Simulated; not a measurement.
# Rh2Ti4Mn, LDA: a self-consistent calculation at fixed positions

Program: an electronic-structure code (development build), plane waves with its own PAW datasets. The cell is a crystal's, with a point defect. It was generated, and needn't be a real material.

## Input

Lengths are in Å, energies in eV and positions fractional. Keys for the starting density, mixing and convergence are left out.

```yaml
crystal:
  lattice:
    - [-3.166202, 6.36473, 3.184806]
    - [3.143894, -0.000162, 3.162822]
    - [3.142364, 3.169762, 0.001368]
  atoms:
    - { symbol: Rh, position: [0.021595, 0.995722, 0.001481] }
    - { symbol: Rh, position: [0.492028, 0.492881, 0.083107] }
    - { symbol: Ti, position: [0.120026, 0.432609, 0.191893] }
    - { symbol: Ti, position: [0.661802, 0.84908, 0.278394] }
    - { symbol: Ti, position: [0.369931, 0.1192, 0.720602] }
    - { symbol: Ti, position: [0.839317, 0.597092, 0.798672] }
    - { symbol: Mn, position: [0.256467, 0.883854, 0.399222] }
kpoints:
  mp_grid: { grid: [3, 5, 5], shift: [0.0, 0.5, 0.5] }
magnetization:
  spin_polarized: false
scf:
  occupations: { method: fermi_dirac, width: 0.018 }
  lower_state_search: "off"
hamiltonian:
  pseudopotentials: { kind: paw }
  xc: lda
basis:
  ecutwfc: 420
```

## Result

- Free energy: -26199.4233 eV per cell, -3742.7748 eV per atom (its zero depends on the PAW datasets)
- Energy extrapolated to zero smearing: -26199.4175 eV per cell
- Valence electrons: 97
- k-points at the start of the run: 38
- Spin: not polarised

Electrons near each atom are the smooth valence density's integral over a sphere (radii in Å: Rh 1.40, Ti 1.40, Mn 1.40). The spheres may overlap, only waves up to 11 Å⁻¹ are summed, and the values aren't ionic charges.

| Atom | Electrons |
|---|---|
| Rh 1 | 16.37 |
| Rh 2 | 16.39 |
| Ti 3 | 10.97 |
| Ti 4 | 10.76 |
| Ti 5 | 11.13 |
| Ti 6 | 10.77 |
| Mn 7 | 14.58 |

Long-wave Fourier components of the smooth valence density, as its integral over the cell times exp(-iG·r), in electrons:

| h k l | d, Å | Re | Im |
|---|---|---|---|
| 1 0 0 | 7.334 | -0.15 | -13.8 |
| 1 0 1 | 3.819 | 1.01 | 10.9 |
| 0 1 0 | 3.813 | 5.37 | 10.2 |
| 0 1 1 | 3.797 | -3.39 | -3.57 |
| 2 0 0 | 3.667 | 5.16 | -1.09 |
| 1 -1 0 | 3.650 | 16.8 | -11.6 |
| 1 1 1 | 3.650 | 16.8 | -3.66 |
| 0 0 1 | 3.648 | 16.2 | -13.0 |
| 2 0 1 | 3.176 | 2.32 | -3.68 |
| 1 1 0 | 3.168 | -0.16 | -8.99 |
| 1 -1 -1 | 3.149 | 1.84 | 5.97 |
| 2 1 1 | 2.912 | 1.38 | 14.4 |
| 2 -1 0 | 2.905 | -11.0 | 10.7 |
| 1 0 -1 | 2.900 | 11.7 | 3.33 |

This state isn't known to be the ground state.
